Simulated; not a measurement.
# KAgB3, a composed functional: a self-consistent calculation at fixed positions

Program: an electronic-structure code (development build), plane waves with its own PAW datasets. The cell is a known structure type with other elements put in, then strained and with its atoms displaced. It was generated, and needn't be a real material.

## Input

Lengths are in Å, energies in eV and positions fractional. Keys for the starting density, mixing and convergence are left out.

```yaml
crystal:
  lattice:
    - [3.940919, -0.02556, -0.040896]
    - [-0.02556, 3.862298, -0.043187]
    - [-0.040896, -0.043187, 3.886029]
  atoms:
    - { symbol: K, position: [0.011547, 0.029934, 0.007252] }
    - { symbol: Ag, position: [0.531579, 0.524362, 0.500783] }
    - { symbol: B, position: [0.476302, 0.49013, 0.040342] }
    - { symbol: B, position: [0.973587, 0.501313, 0.559873] }
    - { symbol: B, position: [0.521719, 0.027414, 0.532687] }
kpoints:
  mp_grid: { grid: [5, 5, 5], shift: [0.0, 0.0, 0.5] }
magnetization:
  spin_polarized: false
scf:
  occupations: { method: fermi_dirac, width: 0.1225 }
  lower_state_search: "off"
hamiltonian:
  pseudopotentials: { kind: paw }
  xc: { exchange: r2scan, correlation: pbe }
basis:
  ecutwfc: 500
```

## Result

- Free energy: -9602.4675 eV per cell, -1920.4935 eV per atom (its zero depends on the PAW datasets)
- Energy extrapolated to zero smearing: -9602.4155 eV per cell
- Valence electrons: 37
- k-points at the start of the run: 63
- Spin: not polarised

Electrons near each atom are the smooth valence density's integral over a sphere (radii in Å: K 1.40, Ag 1.40, B 1.15). The spheres may overlap, only waves up to 11 Å⁻¹ are summed, and the values aren't ionic charges.

| Atom | Electrons |
|---|---|
| K 1 | 8.23 |
| Ag 2 | 19.72 |
| B 3 | 3.01 |
| B 4 | 3.09 |
| B 5 | 2.92 |

Long-wave Fourier components of the smooth valence density, as its integral over the cell times exp(-iG·r), in electrons:

| h k l | d, Å | Re | Im |
|---|---|---|---|
| 1 0 0 | 3.940 | -9.95 | 2.71 |
| 0 0 1 | 3.885 | -10.1 | 0.38 |
| 0 1 0 | 3.861 | -10.1 | 0.65 |
| 1 0 -1 | 2.796 | 15.4 | -3.45 |
| 1 -1 0 | 2.776 | 15.3 | -0.15 |
| 0 1 -1 | 2.770 | 15.1 | -2.39 |
| 1 1 0 | 2.739 | 14.3 | -4.81 |
| 1 0 1 | 2.737 | 14.9 | -2.94 |
| 0 1 1 | 2.708 | 14.7 | -2.65 |
| 1 1 -1 | 2.272 | -3.65 | 3.30 |
| 1 -1 1 | 2.260 | -4.03 | 0.32 |
| 1 -1 -1 | 2.257 | -4.21 | 1.82 |
| 1 1 1 | 2.207 | -3.66 | 1.77 |
| 2 0 0 | 1.970 | 11.4 | -3.40 |

This state isn't known to be the ground state.
